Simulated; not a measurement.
# HgAs2O6, r2SCAN: a self-consistent calculation at fixed positions

Program: an electronic-structure code (development build), plane waves with its own PAW datasets. The cell is strained, with displaced atoms. It was generated, and needn't be a real material.

## Input

Lengths are in Å, energies in eV and positions fractional. Keys for the starting density, mixing and convergence are left out.

```yaml
crystal:
  lattice:
    - [4.47626, 0.025957, -0.121971]
    - [-2.215651, 4.155318, 0.184476]
    - [-0.125368, 0.146567, 5.228493]
  atoms:
    - { symbol: Hg, position: [0.967186, 0.994747, 0.015907] }
    - { symbol: As, position: [0.344824, 0.654034, 0.516137] }
    - { symbol: As, position: [0.642579, 0.316789, 0.512226] }
    - { symbol: O, position: [0.385037, 0.99708, 0.27199] }
    - { symbol: O, position: [0.999486, 0.3932, 0.272025] }
    - { symbol: O, position: [0.647599, 0.618152, 0.306517] }
    - { symbol: O, position: [0.993705, 0.595099, 0.717755] }
    - { symbol: O, position: [0.621561, 0.995275, 0.700369] }
    - { symbol: O, position: [0.393522, 0.372812, 0.706637] }
kpoints:
  mp_grid: { grid: [5, 4, 4], shift: [0.0, 0.5, 0.0] }
magnetization:
  spin_polarized: false
scf:
  occupations: { method: fermi_dirac, width: 0.0286 }
  lower_state_search: "off"
hamiltonian:
  pseudopotentials: { kind: paw }
  xc: r2scan
basis:
  ecutwfc: 500
```

## Result

- Free energy: -26960.4153 eV per cell, -2995.6017 eV per atom (its zero depends on the PAW datasets)
- Energy extrapolated to zero smearing: -26960.4153 eV per cell
- Valence electrons: 86
- k-points at the start of the run: 40
- Spin: not polarised

Electrons near each atom are the smooth valence density's integral over a sphere (radii in Å: Hg 1.40, As 1.40, O 0.95). The spheres may overlap, only waves up to 11 Å⁻¹ are summed, and the values aren't ionic charges.

| Atom | Electrons |
|---|---|
| Hg 1 | 18.44 |
| As 2 | 16.37 |
| As 3 | 17.10 |
| O 4 | 5.74 |
| O 5 | 5.71 |
| O 6 | 5.92 |
| O 7 | 5.81 |
| O 8 | 5.94 |
| O 9 | 6.05 |

Long-wave Fourier components of the smooth valence density, as the integral over the cell of the density times exp(-iG·r), in electrons:

| h k l | d, Å | Re | Im |
|---|---|---|---|
| 0 0 1 | 5.216 | -16.0 | 0.32 |
| 0 1 0 | 4.163 | -1.48 | -0.80 |
| 1 0 0 | 3.962 | -3.05 | 3.80 |
| 1 -1 0 | 3.918 | -0.16 | 1.89 |
| 0 1 1 | 3.350 | 25.4 | -1.53 |
| 1 -1 -1 | 3.248 | 22.0 | 3.38 |
| 1 0 -1 | 3.183 | 26.0 | 4.96 |
| 0 1 -1 | 3.165 | 23.4 | 3.38 |
| 1 0 1 | 3.128 | 26.8 | -0.99 |
| 1 -1 1 | 3.029 | 19.5 | 0.34 |
| 0 0 2 | 2.608 | 7.12 | -6.53 |
| 1 1 0 | 2.372 | 14.5 | 4.22 |
| 1 -2 0 | 2.344 | 17.2 | 0.37 |
| 0 1 2 | 2.270 | 3.51 | -1.50 |

This state isn't known to be the ground state.
